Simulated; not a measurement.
# Pd3Tb, PBE: a self-consistent calculation at fixed positions

Program: an electronic-structure code (development build), plane waves with its own PAW datasets. The cell is a known structure type with other elements put in, then strained and with its atoms displaced. It was generated, and needn't be a real material.

## Input

Lengths are in Å, energies in eV and positions fractional. Keys for the starting density, mixing and convergence are left out.

```yaml
crystal:
  lattice:
    - [4.218215, 0.132979, -0.031119]
    - [0.132979, 4.157243, 0.070912]
    - [-0.031119, 0.070912, 4.366306]
  atoms:
    - { symbol: Pd, position: [0.015503, 0.484377, 0.542246], spin: 1.0 }
    - { symbol: Pd, position: [0.516564, 0.995138, 0.509204], spin: 1.0 }
    - { symbol: Pd, position: [0.462301, 0.468175, 0.987244], spin: 1.0 }
    - { symbol: Tb, position: [0.997036, 0.979972, 0.979699], spin: 6.0 }
kpoints:
  mp_grid: { grid: [4, 4, 4], shift: [0.0, 0.5, 0.5] }
magnetization:
  spin_polarized: true
scf:
  occupations: { method: fermi_dirac }
hamiltonian:
  pseudopotentials: { kind: paw }
  xc: pbe
basis:
  ecutwfc: 420
```

## Result

- Free energy: -30865.1702 eV per cell, -7716.2925 eV per atom (its zero depends on the PAW datasets)
- Energy extrapolated to zero smearing: -30865.0701 eV per cell
- Valence electrons: 73
- k-points at the start of the run: 32
- Spin: collinear
- Total spin moment of the cell: about 6.1 μB

Electrons near each atom are the smooth valence density's integral over a sphere (radii in Å: Pd 1.40, Tb 1.40). The spheres may overlap, only waves up to 11 Å⁻¹ are summed, and the values aren't ionic charges. The spin moments are the program's own, from other spheres that don't overlap.

| Atom | Electrons | Spin moment, μB |
|---|---|---|
| Pd 1 | 17.24 | 0.05 |
| Pd 2 | 17.20 | 0.04 |
| Pd 3 | 17.25 | 0.05 |
| Tb 4 | 16.80 | 5.95 |

Long-wave Fourier components of the smooth valence density, as its integral over the cell times exp(-iG·r), in electrons:

| h k l | d, Å | Re | Im |
|---|---|---|---|
| 0 0 1 | 4.364 | 0.28 | 7.69 |
| 1 0 0 | 4.211 | 0.29 | -3.00 |
| 0 1 0 | 4.149 | 0.10 | -2.02 |
| 0 1 1 | 3.059 | -0.25 | -1.99 |
| 1 0 -1 | 3.055 | 0.08 | -5.70 |
| 1 1 0 | 3.055 | -1.36 | 7.54 |
| 1 0 1 | 3.006 | 0.91 | 0.30 |
| 0 1 -1 | 2.957 | -0.80 | 1.67 |
| 1 -1 0 | 2.866 | 0.09 | 2.94 |
| 1 1 1 | 2.518 | 37.5 | 3.65 |
| 1 1 -1 | 2.487 | 38.1 | 6.02 |
| 1 -1 -1 | 2.434 | 37.8 | -2.67 |
| 1 -1 1 | 2.358 | 35.6 | -4.61 |
| 0 0 2 | 2.182 | 32.0 | -1.74 |

This state isn't known to be the ground state. An open f shell has many self-consistent states, and a run often ends in a higher one.
